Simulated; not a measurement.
# Na4Dy2Sn2, PBE: a self-consistent calculation at fixed positions

Program: an electronic-structure code (development build), plane waves with its own PAW datasets. The cell is a known structure type with other elements put in, then strained and with its atoms displaced. It was generated, and needn't be a real material.

## Input

Lengths are in Å, energies in eV and positions fractional. Keys for the starting density, mixing and convergence are left out.

```yaml
crystal:
  lattice:
    - [5.130704, 0.005497, 0.005358]
    - [-2.560591, 4.438618, -0.027761]
    - [0.010714, -0.057911, 10.284585]
  atoms:
    - { symbol: Na, position: [0.284975, 0.636117, 0.583224] }
    - { symbol: Na, position: [0.587722, 0.258571, 0.097354] }
    - { symbol: Na, position: [0.359114, 0.681066, 0.901714] }
    - { symbol: Na, position: [0.681301, 0.33557, 0.422079] }
    - { symbol: Dy, position: [0.042358, 0.046289, 0.25127] }
    - { symbol: Dy, position: [0.012368, 0.003493, 0.73381] }
    - { symbol: Sn, position: [0.325992, 0.674995, 0.254348] }
    - { symbol: Sn, position: [0.655264, 0.330033, 0.741495] }
kpoints:
  mp_grid: { grid: [4, 4, 2], shift: [0.5, 0.0, 0.0] }
magnetization:
  spin_polarized: false
scf:
  occupations: { method: fermi_dirac }
  lower_state_search: "off"
hamiltonian:
  pseudopotentials: { kind: paw }
  xc: pbe
basis:
  ecutwfc: 420
```

## Result

- Free energy: -39198.3955 eV per cell, -4899.7994 eV per atom (its zero depends on the PAW datasets)
- Energy extrapolated to zero smearing: -39197.5604 eV per cell
- Valence electrons: 104
- k-points at the start of the run: 16
- Spin: not polarised

Electrons near each atom are the smooth valence density's integral over a sphere (radii in Å: Na 1.40, Dy 1.40, Sn 1.40). The spheres may overlap, only waves up to 11 Å⁻¹ are summed, and the values aren't ionic charges.

| Atom | Electrons |
|---|---|
| Na 1 | 8.33 |
| Na 2 | 8.32 |
| Na 3 | 8.28 |
| Na 4 | 8.31 |
| Dy 5 | 17.97 |
| Dy 6 | 17.95 |
| Sn 7 | 12.43 |
| Sn 8 | 12.42 |

Long-wave Fourier components of the smooth valence density, as its integral over the cell times exp(-iG·r), in electrons:

| h k l | d, Å | Re | Im |
|---|---|---|---|
| 0 0 1 | 10.284 | -4.16 | 0.18 |
| 0 0 2 | 5.142 | -42.3 | -3.93 |
| 1 0 0 | 4.447 | 3.59 | -8.47 |
| 0 1 0 | 4.441 | 8.03 | -6.19 |
| 1 -1 0 | 4.439 | 4.32 | -1.35 |
| 0 1 -1 | 4.094 | 3.19 | 2.44 |
| 1 0 -1 | 4.087 | 2.09 | -2.16 |
| 1 -1 1 | 4.086 | 5.99 | 1.83 |
| 1 0 1 | 4.076 | -14.1 | -0.31 |
| 1 -1 -1 | 4.064 | -4.49 | -0.47 |
| 0 1 1 | 4.061 | 3.59 | -1.41 |
| 0 0 3 | 3.428 | 2.23 | 0.73 |
| 0 1 -2 | 3.380 | -19.2 | 6.83 |
| 1 -1 2 | 3.372 | -27.6 | -1.17 |

This state isn't known to be the ground state.
